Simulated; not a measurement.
# Ba2F2Zn2Si2, a composed functional: a self-consistent calculation at fixed positions

Program: an electronic-structure code (development build), plane waves with its own PAW datasets. The cell is a known structure type with other elements put in, at an estimated volume, with no exact symmetry. It was generated, and needn't be a real material.

## Input

Lengths are in Å, energies in eV and positions fractional. Keys for the starting density, mixing and convergence are left out.

```yaml
crystal:
  lattice:
    - [4.04218285, 0.01629362, -0.05095883]
    - [0.01629362, 4.03976073, -0.00497267]
    - [-0.11227739, -0.01095573, 9.15400752]
  atoms:
    - { symbol: Ba, position: [0.746986, 0.72009, 0.348428] }
    - { symbol: Ba, position: [0.291585, 0.252333, 0.634594] }
    - { symbol: F, position: [0.175802, 0.746146, 0.527032] }
    - { symbol: F, position: [0.752031, 0.257447, 0.507397] }
    - { symbol: Zn, position: [0.283338, 0.710171, 0.991739] }
    - { symbol: Zn, position: [0.706544, 0.244057, 0.020269] }
    - { symbol: Si, position: [0.259449, 0.264852, 0.181433] }
    - { symbol: Si, position: [0.722565, 0.724149, 0.835731] }
kpoints:
  mp_grid: { grid: [5, 5, 2], shift: [0.0, 0.0, 0.5] }
magnetization:
  spin_polarized: false
scf:
  occupations: { method: methfessel_paxton, width: 0.2074 }
  lower_state_search: "off"
hamiltonian:
  pseudopotentials: { kind: paw }
  xc: { exchange: r2scan, correlation: pbe }
basis:
  ecutwfc: 500
```

## Result

- Free energy: -21480.5245 eV per cell, -2685.0656 eV per atom (its zero depends on the PAW datasets)
- Energy extrapolated to zero smearing: -21480.5211 eV per cell
- Valence electrons: 66
- k-points at the start of the run: 25
- Spin: not polarised

Electrons near each atom are the smooth valence density's integral over a sphere (radii in Å: Ba 1.40, F 0.96, Zn 1.40, Si 1.40). The spheres may overlap, only waves up to 11 Å⁻¹ are summed, and the values aren't ionic charges.

| Atom | Electrons |
|---|---|
| Ba 1 | 7.51 |
| Ba 2 | 7.63 |
| F 3 | 6.86 |
| F 4 | 6.86 |
| Zn 5 | 11.42 |
| Zn 6 | 11.40 |
| Si 7 | 3.34 |
| Si 8 | 3.29 |

Long-wave Fourier components of the smooth valence density, as its integral over the cell times exp(-iG·r), in electrons:

| h k l | d, Å | Re | Im |
|---|---|---|---|
| 0 0 1 | 9.152 | 1.71 | -0.12 |
| 0 0 2 | 4.576 | 26.6 | -4.26 |
| 1 0 0 | 4.041 | -3.72 | 0.60 |
| 0 1 0 | 4.040 | -4.08 | -0.48 |
| 1 0 -1 | 3.731 | -13.1 | -0.08 |
| 0 1 -1 | 3.699 | -3.04 | 0.11 |
| 0 1 1 | 3.692 | 0.62 | 0.86 |
| 1 0 1 | 3.663 | -0.12 | -0.76 |
| 1 0 -2 | 3.067 | 5.57 | -0.31 |
| 0 0 3 | 3.051 | 10.1 | 3.04 |
| 0 1 -2 | 3.032 | 8.38 | 0.04 |
| 0 1 2 | 3.025 | -12.0 | -1.67 |
| 1 0 2 | 2.992 | -7.71 | 0.26 |
| 1 1 0 | 2.869 | 18.2 | 5.14 |

This state isn't known to be the ground state.
